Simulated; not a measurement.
# Cu4Bi7AuS16K4, a composed functional: a self-consistent calculation at fixed positions

Program: an electronic-structure code (development build), plane waves with its own PAW datasets. The cell is a crystal's, with a point defect. It was generated, and needn't be a real material.

## Input

Lengths are in Å, energies in eV and positions fractional. Keys for the starting density, mixing and convergence are left out.

```yaml
crystal:
  lattice:
    - [7.83124, 0.033793, -0.169792]
    - [1.928924, -6.900274, -0.205416]
    - [4.216202, -0.320613, -13.882641]
  atoms:
    - { symbol: Cu, position: [0.317326, 0.707004, 0.517284] }
    - { symbol: Cu, position: [0.825805, 0.70624, 0.511615] }
    - { symbol: Cu, position: [0.41711, 0.300247, 0.015401] }
    - { symbol: Cu, position: [0.912393, 0.296473, 0.01899] }
    - { symbol: Bi, position: [0.276423, 0.217451, 0.835001] }
    - { symbol: Au, position: [0.777808, 0.240637, 0.812357] }
    - { symbol: Bi, position: [0.15227, 0.782739, 0.312965] }
    - { symbol: Bi, position: [0.637273, 0.787884, 0.316769] }
    - { symbol: S, position: [0.436491, 0.475099, 0.364998] }
    - { symbol: S, position: [0.934626, 0.49005, 0.370412] }
    - { symbol: S, position: [0.443391, 0.516911, 0.866437] }
    - { symbol: S, position: [0.936849, 0.506479, 0.8692] }
    - { symbol: S, position: [0.332896, 0.469002, 0.638595] }
    - { symbol: S, position: [0.827674, 0.462712, 0.635583] }
    - { symbol: S, position: [0.287528, 0.536517, 0.130501] }
    - { symbol: S, position: [0.801957, 0.53394, 0.129299] }
    - { symbol: Bi, position: [0.470684, 0.706699, 0.70284] }
    - { symbol: Bi, position: [0.971164, 0.687933, 0.709631] }
    - { symbol: Bi, position: [0.084698, 0.30342, 0.202385] }
    - { symbol: Bi, position: [0.565716, 0.310808, 0.225223] }
    - { symbol: S, position: [0.109366, 0.962523, 0.774391] }
    - { symbol: S, position: [0.620449, 0.97019, 0.76831] }
    - { symbol: S, position: [0.348317, 0.02075, 0.270128] }
    - { symbol: S, position: [0.860497, 0.031516, 0.283205] }
    - { symbol: K, position: [0.080947, 0.760327, 0.997765] }
    - { symbol: K, position: [0.546941, 0.773346, 0.997909] }
    - { symbol: K, position: [0.185173, 0.217985, 0.494994] }
    - { symbol: K, position: [0.712841, 0.214552, 0.489509] }
    - { symbol: S, position: [0.202387, 0.12886, 0.001148] }
    - { symbol: S, position: [0.706474, 0.150558, 0.999779] }
    - { symbol: S, position: [0.045362, 0.870125, 0.497275] }
    - { symbol: S, position: [0.509742, 0.876792, 0.505257] }
kpoints:
  mp_grid: { grid: [3, 3, 2], shift: [0.0, 0.0, 0.5] }
magnetization:
  spin_polarized: false
scf:
  occupations: { method: fermi_dirac }
  lower_state_search: "off"
hamiltonian:
  pseudopotentials: { kind: paw }
  xc: { exchange: r2scan, correlation: pbe }
basis:
  ecutwfc: 500
```

## Result

- Free energy: -147229.6624 eV per cell, -4600.9269 eV per atom (its zero depends on the PAW datasets)
- Energy extrapolated to zero smearing: -147229.4962 eV per cell
- Valence electrons: 332
- k-points at the start of the run: 9
- Spin: not polarised

Electrons near each atom are the smooth valence density's integral over a sphere (radii in Å: Cu 1.40, Bi 1.40, Au 1.40, S 1.32, K 1.40). The spheres may overlap, only waves up to 11 Å⁻¹ are summed, and the values aren't ionic charges.

| Atom | Electrons |
|---|---|
| Cu 1 | 18.89 |
| Cu 2 | 18.56 |
| Cu 3 | 18.70 |
| Cu 4 | 18.82 |
| Bi 5 | 12.72 |
| Au 6 | 17.58 |
| Bi 7 | 12.72 |
| Bi 8 | 12.61 |
| S 9 | 5.54 |
| S 10 | 5.37 |
| S 11 | 5.37 |
| S 12 | 5.40 |
| S 13 | 5.40 |
| S 14 | 5.36 |
| S 15 | 5.44 |
| S 16 | 5.38 |
| Bi 17 | 12.65 |
| Bi 18 | 12.67 |
| Bi 19 | 12.68 |
| Bi 20 | 12.79 |
| S 21 | 5.25 |
| S 22 | 5.28 |
| S 23 | 5.48 |
| S 24 | 5.41 |
| K 25 | 7.88 |
| K 26 | 7.86 |
| K 27 | 7.86 |
| K 28 | 7.85 |
| S 29 | 5.62 |
| S 30 | 5.41 |
| S 31 | 5.49 |
| S 32 | 5.49 |

Long-wave Fourier components of the smooth valence density, as its integral over the cell times exp(-iG·r), in electrons:

| h k l | d, Å | Re | Im |
|---|---|---|---|
| 0 0 1 | 13.776 | 1.64 | 2.19 |
| 1 0 1 | 7.335 | -6.48 | 0.22 |
| 1 0 0 | 7.227 | 1.18 | 0.18 |
| 0 1 0 | 6.902 | -30.2 | -4.25 |
| 0 0 2 | 6.888 | 17.4 | 11.3 |
| 0 1 1 | 6.294 | -10.8 | -83.1 |
| 0 1 -1 | 6.055 | 2.37 | -80.0 |
| 1 0 2 | 5.917 | -2.67 | -7.42 |
| 1 1 1 | 5.878 | 2.49 | 2.74 |
| 1 0 -1 | 5.750 | 6.00 | -2.64 |
| 1 1 0 | 5.724 | 7.16 | -4.60 |
| 1 1 2 | 5.136 | -5.03 | 2.61 |
| 0 1 2 | 4.998 | -0.72 | 24.4 |
| 1 1 -1 | 4.843 | -2.41 | -5.07 |

This state isn't known to be the ground state.
